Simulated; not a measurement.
# Fe3Ni, a composed functional: a self-consistent calculation at fixed positions

Program: an electronic-structure code (development build), plane waves with its own PAW datasets. The cell is a known structure type with other elements put in, at an estimated volume. It was generated, and needn't be a real material.

## Input

Lengths are in Å, energies in eV and positions fractional. Keys for the starting density, mixing and convergence are left out.

```yaml
crystal:
  lattice:
    - [0.0, 3.54295837, 0.0]
    - [3.54295837, 0.0, 0.0]
    - [1.77147969, 1.77147969, -3.61337519]
  atoms:
    - { symbol: Fe, position: [0.5, 0.5, 0.0], spin: 4.0 }
    - { symbol: Ni, position: [0.0, 0.0, 0.0], spin: 2.0 }
    - { symbol: Fe, position: [0.75, 0.25, 0.5], spin: 4.0 }
    - { symbol: Fe, position: [0.25, 0.75, 0.5], spin: 4.0 }
kpoints:
  mp_grid: { grid: [3, 3, 3], shift: [0, 0, 0] }
magnetization:
  spin_polarized: true
scf:
  occupations: { method: fermi_dirac }
hamiltonian:
  pseudopotentials: { kind: paw }
  xc:
    exchange: pbe
    correlation: pbe
    exx: { coeff: 0.112, omega: 0.223 }
basis:
  ecutwfc: 420
```

## Result

The hybrid ran on the mesh above. Its free energy and density were then corrected to a 6×6×5 mesh, by adding the change that a PBE run showed between the two meshes.

- Free energy: -19277.8474 eV per cell, -4819.4618 eV per atom (its zero depends on the PAW datasets)
- Valence electrons: 66
- k-points at the start of the run: 6
- Spin: collinear
- Total spin moment of the cell: about 8.9 μB

Electrons near each atom are the smooth valence density's integral over a sphere (radii in Å: Fe 1.40, Ni 1.38). The spheres may overlap, only waves up to 11 Å⁻¹ are summed, and the values aren't ionic charges. The spin moments are the program's own, from other spheres that don't overlap.

| Atom | Electrons | Spin moment, μB |
|---|---|---|
| Fe 1 | 15.95 | 2.86 |
| Ni 2 | 18.08 | 0.64 |
| Fe 3 | 15.96 | 2.82 |
| Fe 4 | 15.96 | 2.82 |

Long-wave Fourier components of the smooth valence density, as its integral over the cell times exp(-iG·r), in electrons:

| h k l | d, Å | Re | Im |
|---|---|---|---|
| 0 0 1 | 3.613 | 2.17 | 0.00 |
| 0 1 0 | 3.181 | 2.22 | 0.00 |
| 1 0 0 | 3.181 | 2.22 | 0.00 |
| 0 1 1 | 3.181 | 2.22 | 0.00 |
| 1 0 1 | 3.181 | 2.22 | 0.00 |
| 1 -1 0 | 2.505 | 2.24 | 0.00 |
| 1 1 1 | 2.505 | 2.24 | 0.00 |
| 1 1 0 | 2.059 | 36.5 | 0.00 |
| 1 1 2 | 2.059 | 36.5 | 0.00 |
| 1 -1 1 | 2.059 | 36.5 | 0.00 |
| 1 -1 -1 | 2.059 | 36.5 | 0.00 |
| 0 1 2 | 1.992 | 2.13 | 0.00 |
| 0 1 -1 | 1.992 | 2.13 | 0.00 |
| 1 0 2 | 1.992 | 2.13 | 0.00 |

This state isn't known to be the ground state.
